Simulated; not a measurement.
# Pd2InSc, BLYP: a self-consistent calculation at fixed positions

Program: an electronic-structure code (development build), plane waves with its own PAW datasets. The cell is a known structure type with other elements put in, then strained and with its atoms displaced. It was generated, and needn't be a real material.

## Input

Lengths are in Å, energies in eV and positions fractional. Keys for the starting density, mixing and convergence are left out.

```yaml
crystal:
  lattice:
    - [0.022774, 3.161499, 3.158324]
    - [3.167372, 0.002752, 3.178346]
    - [3.129866, 3.144015, 0.040258]
  atoms:
    - { symbol: Pd, position: [0.240981, 0.252529, 0.253337] }
    - { symbol: Pd, position: [0.75373, 0.750225, 0.751689] }
    - { symbol: In, position: [0.998874, 0.999911, 0.008355] }
    - { symbol: Sc, position: [0.495776, 0.505166, 0.489802] }
kpoints:
  mp_grid: { grid: [5, 5, 5], shift: [0.5, 0.0, 0.5] }
magnetization:
  spin_polarized: false
scf:
  occupations: { method: fermi_dirac }
  lower_state_search: "off"
hamiltonian:
  pseudopotentials: { kind: paw }
  xc: blyp
basis:
  ecutwfc: 420
```

## Result

- Free energy: -21732.9110 eV per cell, -5433.2278 eV per atom (its zero depends on the PAW datasets)
- Energy extrapolated to zero smearing: -21732.8722 eV per cell
- Valence electrons: 60
- k-points at the start of the run: 63
- Spin: not polarised

Electrons near each atom are the smooth valence density's integral over a sphere (radii in Å: Pd 1.40, In 1.40, Sc 1.40). The spheres may overlap, only waves up to 11 Å⁻¹ are summed, and the values aren't ionic charges.

| Atom | Electrons |
|---|---|
| Pd 1 | 17.57 |
| Pd 2 | 17.57 |
| In 3 | 11.85 |
| Sc 4 | 9.85 |

Long-wave Fourier components of the smooth valence density, as its integral over the cell times exp(-iG·r), in electrons:

| h k l | d, Å | Re | Im |
|---|---|---|---|
| 1 1 1 | 3.657 | 0.72 | -0.82 |
| 0 1 0 | 3.653 | 1.26 | 0.25 |
| 1 0 0 | 3.622 | 2.52 | -0.12 |
| 0 0 1 | 3.595 | 1.30 | -0.93 |
| 1 0 1 | 3.151 | -9.79 | 0.22 |
| 1 1 0 | 3.148 | -9.74 | -0.17 |
| 0 1 1 | 3.137 | -9.74 | 0.39 |
| 1 2 1 | 2.244 | 27.6 | -0.41 |
| 2 1 1 | 2.234 | 27.4 | 0.34 |
| 1 -1 0 | 2.228 | 27.3 | 0.75 |
| 0 1 -1 | 2.220 | 27.2 | -0.04 |
| 1 1 2 | 2.218 | 27.1 | -0.36 |
| 1 0 -1 | 2.201 | 26.9 | 0.70 |
| 2 2 1 | 1.910 | 1.43 | -0.36 |

This state isn't known to be the ground state.
